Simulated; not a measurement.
# ZrNi5, r2SCAN0: a self-consistent calculation at fixed positions

Program: an electronic-structure code (development build), plane waves with its own PAW datasets. The cell is a known structure type with other elements put in, at an estimated volume. It was generated, and needn't be a real material.

## Input

Lengths are in Å, energies in eV and positions fractional. Keys for the starting density, mixing and convergence are left out.

```yaml
crystal:
  lattice:
    - [2.3422278, 4.05685698, 0.0]
    - [-2.3422278, 4.05685698, 0.0]
    - [0.0, 0.0, 3.76100044]
  atoms:
    - { symbol: Zr, position: [0.0, 0.0, 0.0] }
    - { symbol: Ni, position: [0.5, 0.5, 0.5], spin: 2.0 }
    - { symbol: Ni, position: [0.5, 0.0, 0.5], spin: 2.0 }
    - { symbol: Ni, position: [0.0, 0.5, 0.5], spin: 2.0 }
    - { symbol: Ni, position: [0.3333, 0.3334, 0.0], spin: 2.0 }
    - { symbol: Ni, position: [0.6666, 0.6667, 0.0], spin: 2.0 }
kpoints:
  mp_grid: { grid: [5, 5, 5], shift: [0, 0, 0] }
magnetization:
  spin_polarized: true
scf:
  occupations: { method: fermi_dirac }
hamiltonian:
  pseudopotentials: { kind: paw }
  xc: r2scan0
basis:
  ecutwfc: 500
```

## Result

- Free energy: -33406.5751 eV per cell, -5567.7625 eV per atom (its zero depends on the PAW datasets)
- Energy extrapolated to zero smearing: -33406.5611 eV per cell
- Valence electrons: 102
- k-points at the start of the run: 27
- Spin: collinear
- Total spin moment of the cell: about 2.8 μB

Electrons near each atom are the smooth valence density's integral over a sphere (radii in Å: Zr 1.40, Ni 1.38). The spheres may overlap, only waves up to 11 Å⁻¹ are summed, and the values aren't ionic charges. The spin moments are the program's own, from other spheres that don't overlap.

| Atom | Electrons | Spin moment, μB |
|---|---|---|
| Zr 1 | 9.92 | -0.27 |
| Ni 2 | 18.21 | 0.92 |
| Ni 3 | 18.21 | 1.00 |
| Ni 4 | 18.29 | 0.51 |
| Ni 5 | 18.31 | 0.73 |
| Ni 6 | 18.31 | 0.73 |

Long-wave Fourier components of the smooth valence density, as the integral over the cell of the density times exp(-iG·r), in electrons:

| h k l | d, Å | Re | Im |
|---|---|---|---|
| 0 1 0 | 4.057 | -22.9 | 0.00 |
| 1 0 0 | 4.057 | -22.8 | 0.00 |
| 1 1 0 | 4.057 | -22.9 | 0.00 |
| 0 0 1 | 3.761 | -7.54 | 0.00 |
| 0 1 1 | 2.758 | 5.27 | 0.00 |
| 0 1 -1 | 2.758 | 5.28 | 0.00 |
| 1 0 1 | 2.758 | 5.17 | 0.00 |
| 1 0 -1 | 2.758 | 5.16 | 0.00 |
| 1 1 1 | 2.758 | 5.26 | 0.00 |
| 1 1 -1 | 2.758 | 5.27 | 0.00 |
| 1 -1 0 | 2.342 | 15.8 | 0.01 |
| 1 2 0 | 2.342 | 15.9 | -0.01 |
| 2 1 0 | 2.342 | 15.8 | 0.01 |
| 0 2 0 | 2.028 | 24.4 | 0.01 |

This state isn't known to be the ground state.
